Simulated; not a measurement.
# Tl4Si2ZnAs3, a composed functional: a self-consistent calculation at fixed positions

Program: an electronic-structure code (development build), plane waves with its own PAW datasets. The cell is a crystal's, with a point defect. It was generated, and needn't be a real material.

## Input

Lengths are in Å, energies in eV and positions fractional. Keys for the starting density, mixing and convergence are left out.

```yaml
crystal:
  lattice:
    - [0.011005, 0.002451, 5.846506]
    - [6.519614, -3.415064, 2.934171]
    - [6.51735, 3.431717, -2.909445]
  atoms:
    - { symbol: Tl, position: [0.352456, 0.001409, 0.680385] }
    - { symbol: Tl, position: [0.651149, 0.987602, 0.319918] }
    - { symbol: Tl, position: [0.110673, 0.682874, 0.997193] }
    - { symbol: Tl, position: [0.830946, 0.340101, 0.98656] }
    - { symbol: Si, position: [0.231262, 0.508685, 0.4697] }
    - { symbol: Si, position: [0.727167, 0.488482, 0.469166] }
    - { symbol: Zn, position: [0.323947, 0.763266, 0.431027] }
    - { symbol: As, position: [0.655287, 0.234028, 0.565678] }
    - { symbol: As, position: [0.191511, 0.413972, 0.75963] }
    - { symbol: As, position: [0.841752, 0.574431, 0.25958] }
kpoints:
  mp_grid: { grid: [2, 2, 2], shift: [0, 0, 0] }
magnetization:
  spin_polarized: false
scf:
  occupations: { method: cold, width: 0.0169 }
hamiltonian:
  pseudopotentials: { kind: paw }
  xc: { exchange: pbesol, correlation: pbesol, exx: { coeff: 0.368 } }
basis:
  ecutwfc: 420
```

## Result

The hybrid ran on the mesh above. Its free energy and density were then corrected to a 4×3×3 mesh, by adding the change that a PBEsol run showed between the two meshes.

- Free energy: -64475.4097 eV per cell, -6447.5410 eV per atom (its zero depends on the PAW datasets)
- Valence electrons: 117
- k-points at the start of the run: 8
- Spin: not polarised

Electrons near each atom are the smooth valence density's integral over a sphere (radii in Å: Tl 1.40, Si 1.40, Zn 1.40, As 1.40). The spheres may overlap, only waves up to 11 Å⁻¹ are summed, and the values aren't ionic charges.

| Atom | Electrons |
|---|---|
| Tl 1 | 11.16 |
| Tl 2 | 11.17 |
| Tl 3 | 11.17 |
| Tl 4 | 11.16 |
| Si 5 | 4.34 |
| Si 6 | 4.13 |
| Zn 7 | 11.33 |
| As 8 | 14.42 |
| As 9 | 14.11 |
| As 10 | 14.80 |

Long-wave Fourier components of the smooth valence density, as its integral over the cell times exp(-iG·r), in electrons:

| h k l | d, Å | Re | Im |
|---|---|---|---|
| 0 1 1 | 6.518 | 8.70 | 3.39 |
| 0 0 1 | 6.070 | -15.4 | 0.80 |
| 0 1 0 | 6.057 | -15.7 | -2.03 |
| 1 1 0 | 5.342 | -7.41 | 5.00 |
| 1 0 -1 | 5.327 | -0.26 | 2.51 |
| 1 0 0 | 4.449 | 0.37 | 2.51 |
| 1 1 -1 | 4.445 | 0.55 | -2.72 |
| 1 1 1 | 3.682 | -10.3 | 0.88 |
| 1 2 0 | 3.675 | 8.29 | -2.50 |
| 0 1 2 | 3.674 | -15.4 | -5.35 |
| 1 0 -2 | 3.670 | -2.80 | 0.09 |
| 1 -1 -1 | 3.667 | 11.7 | -2.58 |
| 0 2 1 | 3.665 | -17.6 | -0.37 |
| 1 2 1 | 3.494 | -4.00 | 0.73 |

This state isn't known to be the ground state.
